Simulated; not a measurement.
# Cd3Er3Pd3, a composed functional: a self-consistent calculation at fixed positions

Program: an electronic-structure code (development build), plane waves with its own PAW datasets. The cell is a known structure type with other elements put in, at an estimated volume. It was generated, and needn't be a real material.

## Input

Lengths are in Å, energies in eV and positions fractional. Keys for the starting density, mixing and convergence are left out.

```yaml
crystal:
  lattice:
    - [7.465632, 0.0, 0.0]
    - [-3.732816, 6.465429, 0.0]
    - [0.0, 0.0, 3.579095]
  atoms:
    - { symbol: Cd, position: [0.245, 0.0, 0.0] }
    - { symbol: Cd, position: [0.755, 0.755, 0.0] }
    - { symbol: Cd, position: [0.0, 0.245, 0.0] }
    - { symbol: Er, position: [0.585, 0.0, 0.5] }
    - { symbol: Er, position: [0.415, 0.415, 0.5] }
    - { symbol: Er, position: [0.0, 0.585, 0.5] }
    - { symbol: Pd, position: [0.3333, 0.6667, 0.0] }
    - { symbol: Pd, position: [0.6667, 0.3333, 0.0] }
    - { symbol: Pd, position: [0.0, 0.0, 0.5] }
kpoints:
  mp_grid: { grid: [3, 3, 5], shift: [0.0, 0.0, 0.0] }
magnetization:
  spin_polarized: false
scf:
  occupations: { method: cold, width: 0.0308 }
  lower_state_search: "off"
hamiltonian:
  pseudopotentials: { kind: paw }
  xc:
    exchange: { pbe: { weight: 1.0, kappa: 0.89, mu: 0.1385 } }
    correlation: { pbe: { weight: 1.0, beta: 0.0432 } }
basis:
  ecutwfc: 420
```

## Result

- Free energy: -81351.2915 eV per cell, -9039.0324 eV per atom (its zero depends on the PAW datasets)
- Energy extrapolated to zero smearing: -81351.2980 eV per cell
- Valence electrons: 180
- k-points at the start of the run: 12
- Spin: not polarised

Electrons near each atom are the smooth valence density's integral over a sphere (radii in Å: Cd 1.40, Er 1.40, Pd 1.40). The spheres may overlap, only waves up to 11 Å⁻¹ are summed, and the values aren't ionic charges.

| Atom | Electrons |
|---|---|
| Cd 1 | 19.04 |
| Cd 2 | 19.04 |
| Cd 3 | 19.04 |
| Er 4 | 20.12 |
| Er 5 | 20.12 |
| Er 6 | 20.12 |
| Pd 7 | 17.44 |
| Pd 8 | 17.44 |
| Pd 9 | 17.68 |

Long-wave Fourier components of the smooth valence density, as its integral over the cell times exp(-iG·r), in electrons:

| h k l | d, Å | Re | Im |
|---|---|---|---|
| 0 1 0 | 6.465 | 5.04 | 0.00 |
| 1 0 0 | 6.465 | 5.04 | 0.00 |
| 1 -1 0 | 6.465 | 5.03 | 0.00 |
| 1 1 0 | 3.733 | 5.81 | 1.58 |
| 1 -2 0 | 3.733 | 5.81 | 1.58 |
| 2 -1 0 | 3.733 | 5.81 | -1.58 |
| 0 0 1 | 3.579 | 9.67 | 0.00 |
| 0 2 0 | 3.233 | 15.9 | 0.00 |
| 2 0 0 | 3.233 | 15.9 | 0.00 |
| 2 -2 0 | 3.233 | 15.9 | 0.00 |
| 0 1 1 | 3.131 | 1.34 | 0.00 |
| 0 1 -1 | 3.131 | 1.34 | 0.00 |
| 1 0 1 | 3.131 | 1.34 | 0.00 |
| 1 0 -1 | 3.131 | 1.34 | 0.00 |

This state isn't known to be the ground state.
